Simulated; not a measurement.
# SnSe4Cr2P, PBE: a self-consistent calculation at fixed positions

Program: an electronic-structure code (development build), plane waves with its own PAW datasets. The cell is disordered. It was generated, and needn't be a real material.

## Input

Lengths are in Å, energies in eV and positions fractional. Keys for the starting density, mixing and convergence are left out.

```yaml
crystal:
  lattice:
    - [7.15118, 0.507003, 0.664138]
    - [0.026564, 4.93083, 0.159126]
    - [-0.666845, 0.76303, 5.988321]
  atoms:
    - { symbol: Sn, position: [0.622696, 0.386658, 0.911251] }
    - { symbol: Se, position: [0.49644, 0.17699, 0.381328] }
    - { symbol: Se, position: [0.942804, 0.900165, 0.138232] }
    - { symbol: Se, position: [0.788329, 0.906488, 0.695714] }
    - { symbol: Se, position: [0.83315, 0.445884, 0.457549] }
    - { symbol: Cr, position: [0.287164, 0.669353, 0.545419] }
    - { symbol: Cr, position: [0.350767, 0.900975, 0.002278] }
    - { symbol: P, position: [0.141506, 0.360622, 0.184879] }
kpoints:
  mp_grid: { grid: [3, 4, 3], shift: [0.0, 0.5, 0.5] }
magnetization:
  spin_polarized: false
scf:
  occupations: { method: fermi_dirac }
  lower_state_search: "off"
hamiltonian:
  pseudopotentials: { kind: paw }
  xc: pbe
basis:
  ecutwfc: 420
```

## Result

- Free energy: -35401.8627 eV per cell, -4425.2328 eV per atom (its zero depends on the PAW datasets)
- Energy extrapolated to zero smearing: -35401.5684 eV per cell
- Valence electrons: 111
- k-points at the start of the run: 18
- Spin: not polarised

Electrons near each atom are the smooth valence density's integral over a sphere (radii in Å: Sn 1.40, Se 1.40, Cr 1.40, P 1.39). The spheres may overlap, only waves up to 11 Å⁻¹ are summed, and the values aren't ionic charges.

| Atom | Electrons |
|---|---|
| Sn 1 | 12.03 |
| Se 2 | 14.74 |
| Se 3 | 14.70 |
| Se 4 | 14.73 |
| Se 5 | 14.72 |
| Cr 6 | 12.59 |
| Cr 7 | 12.65 |
| P 8 | 3.95 |

Long-wave Fourier components of the smooth valence density, as its integral over the cell times exp(-iG·r), in electrons:

| h k l | d, Å | Re | Im |
|---|---|---|---|
| 1 0 0 | 7.176 | -6.91 | 14.6 |
| 0 0 1 | 5.997 | -7.73 | -4.83 |
| 0 1 0 | 4.856 | 8.85 | 6.13 |
| 1 0 -1 | 4.652 | 9.41 | 0.35 |
| 1 0 1 | 4.553 | -8.47 | -11.2 |
| 1 1 0 | 4.183 | 12.3 | 12.9 |
| 0 1 1 | 4.105 | 6.42 | 3.18 |
| 1 -1 0 | 3.878 | -10.2 | -17.4 |
| 1 1 1 | 3.648 | 9.78 | -1.73 |
| 2 0 0 | 3.588 | -8.08 | 27.3 |
| 0 1 -1 | 3.512 | 26.4 | 8.04 |
| 1 -1 -1 | 3.483 | 29.5 | -9.29 |
| 1 1 -1 | 3.248 | 8.16 | -11.4 |
| 2 0 -1 | 3.109 | 5.91 | 13.9 |

This state isn't known to be the ground state.
